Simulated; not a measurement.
# Ta3Ge6, PBE: a self-consistent calculation at fixed positions

Program: an electronic-structure code (development build), plane waves with its own PAW datasets. The cell is strained, with displaced atoms. It was generated, and needn't be a real material.

## Input

Lengths are in Å, energies in eV and positions fractional. Keys for the starting density, mixing and convergence are left out.

```yaml
crystal:
  lattice:
    - [2.482424, 4.311523, 0.012398]
    - [-2.504665, 4.324364, 0.00885]
    - [0.005474, 0.018928, 7.63926]
  atoms:
    - { symbol: Ta, position: [0.496598, 0.483999, 0.499741] }
    - { symbol: Ta, position: [0.49975, 0.023451, 0.824141] }
    - { symbol: Ta, position: [0.088872, 0.45246, 0.146045] }
    - { symbol: Ge, position: [0.126029, 0.175185, 0.503345] }
    - { symbol: Ge, position: [0.827792, 0.360518, 0.838417] }
    - { symbol: Ge, position: [0.631506, 0.217951, 0.202658] }
    - { symbol: Ge, position: [0.822207, 0.885489, 0.509655] }
    - { symbol: Ge, position: [0.188201, 0.658171, 0.812234] }
    - { symbol: Ge, position: [0.290657, 0.842249, 0.197045] }
kpoints:
  mp_grid: { grid: [4, 4, 3], shift: [0.5, 0.5, 0.5] }
magnetization:
  spin_polarized: false
scf:
  occupations: { method: fermi_dirac }
  lower_state_search: "off"
hamiltonian:
  pseudopotentials: { kind: paw }
  xc: pbe
basis:
  ecutwfc: 420
```

## Result

- Free energy: -55565.2598 eV per cell, -6173.9178 eV per atom (its zero depends on the PAW datasets)
- Energy extrapolated to zero smearing: -55565.1921 eV per cell
- Valence electrons: 123
- k-points at the start of the run: 24
- Spin: not polarised

Electrons near each atom are the smooth valence density's integral over a sphere (radii in Å: Ta 1.40, Ge 1.40). The spheres may overlap, only waves up to 11 Å⁻¹ are summed, and the values aren't ionic charges.

| Atom | Electrons |
|---|---|
| Ta 1 | 11.23 |
| Ta 2 | 10.95 |
| Ta 3 | 11.15 |
| Ge 4 | 12.99 |
| Ge 5 | 12.95 |
| Ge 6 | 13.19 |
| Ge 7 | 13.08 |
| Ge 8 | 13.00 |
| Ge 9 | 13.04 |

Long-wave Fourier components of the smooth valence density, as its integral over the cell times exp(-iG·r), in electrons:

| h k l | d, Å | Re | Im |
|---|---|---|---|
| 0 0 1 | 7.639 | -5.46 | 0.55 |
| 0 1 0 | 4.328 | -0.01 | -8.53 |
| 1 1 0 | 4.318 | 9.88 | 4.63 |
| 1 0 0 | 4.309 | 1.60 | -6.10 |
| 0 0 2 | 3.820 | -7.24 | 1.48 |
| 0 1 1 | 3.768 | -13.3 | -4.69 |
| 1 1 1 | 3.767 | -0.29 | -6.26 |
| 0 1 -1 | 3.764 | -5.31 | 5.20 |
| 1 0 1 | 3.759 | -7.41 | 0.95 |
| 1 1 -1 | 3.751 | -2.88 | 3.67 |
| 1 0 -1 | 3.747 | 2.70 | -9.81 |
| 1 1 2 | 2.868 | -5.03 | -1.27 |
| 0 1 2 | 2.866 | 3.67 | -6.54 |
| 1 0 2 | 2.864 | 4.03 | 7.12 |

This state isn't known to be the ground state.
